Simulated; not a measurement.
# Ir2O6Ba2, r2SCAN: a self-consistent calculation at fixed positions

Program: an electronic-structure code (development build), plane waves with its own PAW datasets. The cell is a known structure type with other elements put in, at an estimated volume. It was generated, and needn't be a real material.

## Input

Lengths are in Å, energies in eV and positions fractional. Keys for the starting density, mixing and convergence are left out.

```yaml
crystal:
  lattice:
    - [0.0, 4.00979878, 4.00979878]
    - [4.00979878, 0.0, 4.00979878]
    - [4.00979878, 4.00979878, 0.0]
  atoms:
    - { symbol: Ir, position: [0.0, 0.0, 0.0], spin: 1.0 }
    - { symbol: Ir, position: [0.5, 0.5, 0.5], spin: -1.0 }
    - { symbol: O, position: [0.75, 0.25, 0.25] }
    - { symbol: O, position: [0.25, 0.75, 0.75] }
    - { symbol: O, position: [0.25, 0.75, 0.25] }
    - { symbol: O, position: [0.75, 0.25, 0.75] }
    - { symbol: O, position: [0.25, 0.25, 0.75] }
    - { symbol: O, position: [0.75, 0.75, 0.25] }
    - { symbol: Ba, position: [0.25, 0.25, 0.25] }
    - { symbol: Ba, position: [0.75, 0.75, 0.75] }
kpoints:
  mp_grid: { grid: [4, 4, 4], shift: [0.0, 0.0, 0.0] }
magnetization:
  spin_polarized: true
scf:
  occupations: { method: fermi_dirac }
hamiltonian:
  pseudopotentials: { kind: paw }
  xc: r2scan
basis:
  ecutwfc: 500
```

## Result

- Free energy: -39239.4853 eV per cell, -3923.9485 eV per atom (its zero depends on the PAW datasets)
- Valence electrons: 90
- Spin: collinear, with every site's spin moment under 0.01 μB

Electrons near each atom are the smooth valence density's integral over a sphere (radii in Å: Ir 1.40, O 0.95, Ba 1.40). The spheres may overlap, only waves up to 11 Å⁻¹ are summed, and the values aren't ionic charges.

| Atom | Electrons |
|---|---|
| Ir 1 | 16.40 |
| Ir 2 | 16.40 |
| O 3 | 5.76 |
| O 4 | 5.76 |
| O 5 | 5.76 |
| O 6 | 5.76 |
| O 7 | 5.76 |
| O 8 | 5.76 |
| Ba 9 | 7.43 |
| Ba 10 | 7.43 |

Long-wave Fourier components of the smooth valence density, as its integral over the cell times exp(-iG·r), in electrons:

| h k l | d, Å | Re | Im |
|---|---|---|---|
| 0 1 1 | 4.010 | 24.1 | 0.00 |
| 1 0 1 | 4.010 | 24.1 | 0.00 |
| 1 1 0 | 4.010 | 24.1 | 0.00 |
| 0 1 -1 | 2.835 | 15.9 | 0.00 |
| 1 0 -1 | 2.835 | 15.9 | 0.00 |
| 1 1 2 | 2.835 | 15.9 | 0.00 |
| 1 2 1 | 2.835 | 15.9 | 0.00 |
| 1 -1 0 | 2.835 | 15.9 | 0.00 |
| 2 1 1 | 2.835 | 15.9 | 0.00 |
| 0 0 2 | 2.315 | -10.8 | 0.00 |
| 0 2 0 | 2.315 | -10.8 | 0.00 |
| 2 0 0 | 2.315 | -10.8 | 0.00 |
| 2 2 2 | 2.315 | -10.8 | 0.00 |
| 0 2 2 | 2.005 | 31.5 | 0.00 |

This state isn't known to be the ground state.
